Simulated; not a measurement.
# IrBa2H, r2SCAN with spin-orbit coupling: a self-consistent calculation at fixed positions

Program: an electronic-structure code (development build), plane waves with its own PAW datasets. The cell is a known structure type with other elements put in, at an estimated volume. It was generated, and needn't be a real material.

## Input

Lengths are in Å, energies in eV and positions fractional. Keys for the starting density, mixing and convergence are left out.

```yaml
crystal:
  lattice:
    - [4.188788, 0.0, 0.0]
    - [-2.094394, 3.627599, 0.0]
    - [0.0, -2.418396, 7.107207]
  atoms:
    - { symbol: Ir, position: [0.5, 0.0, 0.5], spin: 1, spin_axis: [0.0, -0.32214, 0.94669] }
    - { symbol: Ba, position: [0.24004, 0.48008, 0.72012] }
    - { symbol: Ba, position: [0.75996, 0.51992, 0.27988] }
    - { symbol: H, position: [0.0, 0.0, 0.0] }
kpoints:
  mp_grid: { grid: [5, 5, 3], shift: [0.0, 0.5, 0.0] }
magnetization:
  noncollinear: true
  spin_orbit: true
scf:
  occupations: { method: fermi_dirac }
hamiltonian:
  pseudopotentials: { kind: paw_fr }
  xc: r2scan
basis:
  ecutwfc: 500
```

## Result

- Free energy: -23842.2219 eV per cell, -5960.5555 eV per atom (its zero depends on the PAW datasets)
- Energy extrapolated to zero smearing: -23842.2155 eV per cell
- Valence electrons: 38
- k-points at the start of the run: 24
- Spin: spinor wavefunctions, with every site's spin moment under 0.01 μB

Electrons near each atom are the smooth valence density's integral over a sphere (radii in Å: Ir 1.40, Ba 1.40, H 0.66). The spheres may overlap, only waves up to 11 Å⁻¹ are summed, and the values aren't ionic charges.

| Atom | Electrons |
|---|---|
| Ir 1 | 16.29 |
| Ba 2 | 7.53 |
| Ba 3 | 7.53 |
| H 4 | 0.59 |

Long-wave Fourier components of the smooth valence density, as its integral over the cell times exp(-iG·r), in electrons:

| h k l | d, Å | Re | Im |
|---|---|---|---|
| 0 0 1 | 7.107 | -17.6 | 0.00 |
| 0 1 -1 | 3.576 | -10.3 | 0.00 |
| 1 0 0 | 3.576 | -10.3 | 0.00 |
| 1 -1 0 | 3.576 | -10.3 | 0.00 |
| 0 0 2 | 3.554 | 4.24 | 0.00 |
| 0 1 0 | 3.434 | 3.80 | 0.00 |
| 1 0 -1 | 3.434 | 3.80 | 0.00 |
| 1 -1 1 | 3.434 | 3.80 | 0.00 |
| 1 0 1 | 2.999 | 17.7 | 0.00 |
| 1 -1 -1 | 2.999 | 17.7 | 0.00 |
| 0 1 -2 | 2.999 | 17.7 | 0.00 |
| 0 1 1 | 2.763 | -6.75 | 0.00 |
| 1 0 -2 | 2.763 | -6.75 | 0.00 |
| 1 -1 2 | 2.763 | -6.75 | 0.00 |

This state isn't known to be the ground state.
